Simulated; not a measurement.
# Mn2P2Li2Tb2Ni2As2O2, r2SCAN: a self-consistent calculation at fixed positions

Program: an electronic-structure code (development build), plane waves with its own PAW datasets. The cell is a stack of two films. It was generated, and needn't be a real material.

## Input

Lengths are in Å, energies in eV and positions fractional. Keys for the starting density, mixing and convergence are left out.

```yaml
crystal:
  lattice:
    - [3.993264, 0.046571, -0.056786]
    - [-0.087421, -7.519207, -0.015019]
    - [-0.11826, 0.016662, 8.39045]
  atoms:
    - { symbol: Mn, position: [0.678593, 0.395265, 0.291556] }
    - { symbol: Mn, position: [0.146935, 0.53243, 0.091249] }
    - { symbol: P, position: [0.163934, 0.21435, 0.211007] }
    - { symbol: P, position: [0.657391, 0.700532, 0.182172] }
    - { symbol: Li, position: [0.644141, 0.045459, 0.097115] }
    - { symbol: Li, position: [0.171401, 0.875129, 0.285468] }
    - { symbol: Tb, position: [0.782567, 0.593123, 0.558556] }
    - { symbol: Tb, position: [0.247704, 0.332347, 0.825313] }
    - { symbol: Ni, position: [0.287615, 0.970026, 0.572875] }
    - { symbol: Ni, position: [0.749468, 0.973391, 0.816825] }
    - { symbol: As, position: [0.752744, 0.145575, 0.571886] }
    - { symbol: As, position: [0.259687, 0.805199, 0.825167] }
    - { symbol: O, position: [0.271955, 0.464945, 0.569919] }
    - { symbol: O, position: [0.78391, 0.471378, 0.80555] }
kpoints:
  mp_grid: { grid: [5, 3, 2], shift: [0.0, 0.0, 0.5] }
magnetization:
  spin_polarized: false
scf:
  occupations: { method: fermi_dirac }
hamiltonian:
  pseudopotentials: { kind: paw }
  xc: r2scan
basis:
  ecutwfc: 500
```

## Result

- Free energy: -52198.8529 eV per cell, -3728.4895 eV per atom (its zero depends on the PAW datasets)
- Energy extrapolated to zero smearing: -52198.6632 eV per cell
- Valence electrons: 162
- k-points at the start of the run: 15
- Spin: not polarised

Electrons near each atom are the smooth valence density's integral over a sphere (radii in Å: Mn 1.40, P 1.39, Li 1.40, Tb 1.40, Ni 1.38, As 1.40, O 0.95). The spheres may overlap, only waves up to 11 Å⁻¹ are summed, and the values aren't ionic charges.

| Atom | Electrons |
|---|---|
| Mn 1 | 14.29 |
| Mn 2 | 14.26 |
| P 3 | 4.39 |
| P 4 | 4.46 |
| Li 5 | 2.72 |
| Li 6 | 2.73 |
| Tb 7 | 16.89 |
| Tb 8 | 16.85 |
| Ni 9 | 17.59 |
| Ni 10 | 17.63 |
| As 11 | 14.07 |
| As 12 | 14.03 |
| O 13 | 5.67 |
| O 14 | 5.67 |

Long-wave Fourier components of the smooth valence density, as its integral over the cell times exp(-iG·r), in electrons:

| h k l | d, Å | Re | Im |
|---|---|---|---|
| 0 0 1 | 8.388 | -13.6 | 38.1 |
| 0 1 0 | 7.518 | -7.96 | -4.33 |
| 0 1 -1 | 5.611 | -3.01 | -20.9 |
| 0 1 1 | 5.586 | -13.3 | 28.2 |
| 0 0 2 | 4.194 | -10.4 | -9.02 |
| 1 0 0 | 3.991 | 0.89 | 1.08 |
| 0 2 0 | 3.759 | 35.0 | 14.7 |
| 0 1 -2 | 3.670 | -3.56 | 1.88 |
| 0 1 2 | 3.656 | 3.95 | 11.2 |
| 1 0 -1 | 3.644 | 0.27 | -17.0 |
| 1 0 1 | 3.565 | 13.3 | -15.6 |
| 1 -1 0 | 3.560 | -15.6 | -3.42 |
| 1 1 0 | 3.492 | -2.06 | 2.01 |
| 0 2 -1 | 3.436 | -0.73 | 9.44 |

This state isn't known to be the ground state.
